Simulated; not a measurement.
# W4Al4B4, PBE: a self-consistent calculation at fixed positions

Program: an electronic-structure code (development build), plane waves with its own PAW datasets. The cell is strained, with displaced atoms. It was generated, and needn't be a real material.

## Input

Lengths are in Å, energies in eV and positions fractional. Keys for the starting density, mixing and convergence are left out.

```yaml
crystal:
  lattice:
    - [3.278402, -0.007265, -0.013399]
    - [1.667961, -7.113841, -3.242393]
    - [0.025965, -0.049049, -6.361446]
  atoms:
    - { symbol: W, position: [0.900076, 0.185722, 0.274902] }
    - { symbol: W, position: [0.917804, 0.194206, 0.781105] }
    - { symbol: W, position: [0.120791, 0.820833, 0.210848] }
    - { symbol: W, position: [0.067929, 0.816853, 0.72933] }
    - { symbol: Al, position: [0.303204, 0.399521, 0.41914] }
    - { symbol: Al, position: [0.325847, 0.392963, 0.938461] }
    - { symbol: Al, position: [0.744056, 0.587442, 0.079654] }
    - { symbol: Al, position: [0.732358, 0.605682, 0.559961] }
    - { symbol: B, position: [0.481018, 0.065705, 0.072377] }
    - { symbol: B, position: [0.479359, 0.06296, 0.59466] }
    - { symbol: B, position: [0.540929, 0.917238, 0.425321] }
    - { symbol: B, position: [0.553198, 0.930509, 0.921588] }
kpoints:
  mp_grid: { grid: [6, 3, 3], shift: [0.5, 0.0, 0.5] }
magnetization:
  spin_polarized: false
scf:
  occupations: { method: fermi_dirac }
  lower_state_search: "off"
hamiltonian:
  pseudopotentials: { kind: paw }
  xc: pbe
basis:
  ecutwfc: 420
```

## Result

- Free energy: -44315.5070 eV per cell, -3692.9589 eV per atom (its zero depends on the PAW datasets)
- Energy extrapolated to zero smearing: -44315.4576 eV per cell
- Valence electrons: 80
- k-points at the start of the run: 27
- Spin: not polarised

Electrons near each atom are the smooth valence density's integral over a sphere (radii in Å: W 1.40, Al 1.40, B 1.15). The spheres may overlap, only waves up to 11 Å⁻¹ are summed, and the values aren't ionic charges.

| Atom | Electrons |
|---|---|
| W 1 | 12.55 |
| W 2 | 12.58 |
| W 3 | 12.63 |
| W 4 | 12.59 |
| Al 5 | 2.51 |
| Al 6 | 2.57 |
| Al 7 | 2.51 |
| Al 8 | 2.48 |
| B 9 | 3.23 |
| B 10 | 3.09 |
| B 11 | 3.06 |
| B 12 | 3.28 |

Long-wave Fourier components of the smooth valence density, as its integral over the cell times exp(-iG·r), in electrons:

| h k l | d, Å | Re | Im |
|---|---|---|---|
| 0 1 0 | 7.085 | 21.4 | -0.37 |
| 0 1 1 | 5.837 | 0.70 | 0.15 |
| 0 0 1 | 5.770 | 1.94 | 0.08 |
| 0 2 1 | 3.821 | -0.99 | -0.33 |
| 0 1 -1 | 3.764 | 0.72 | 0.24 |
| 0 2 0 | 3.542 | -18.5 | 1.77 |
| 1 1 0 | 3.197 | 19.2 | -0.63 |
| 1 0 0 | 3.191 | 19.6 | 0.48 |
| 0 1 2 | 3.180 | -0.70 | 0.10 |
| 1 1 1 | 2.924 | -0.47 | -2.10 |
| 0 2 2 | 2.918 | 22.9 | -1.23 |
| 1 0 -1 | 2.904 | 1.83 | -2.36 |
| 0 0 2 | 2.885 | -22.1 | -0.38 |
| 1 2 1 | 2.713 | -0.54 | -3.22 |

This state isn't known to be the ground state.
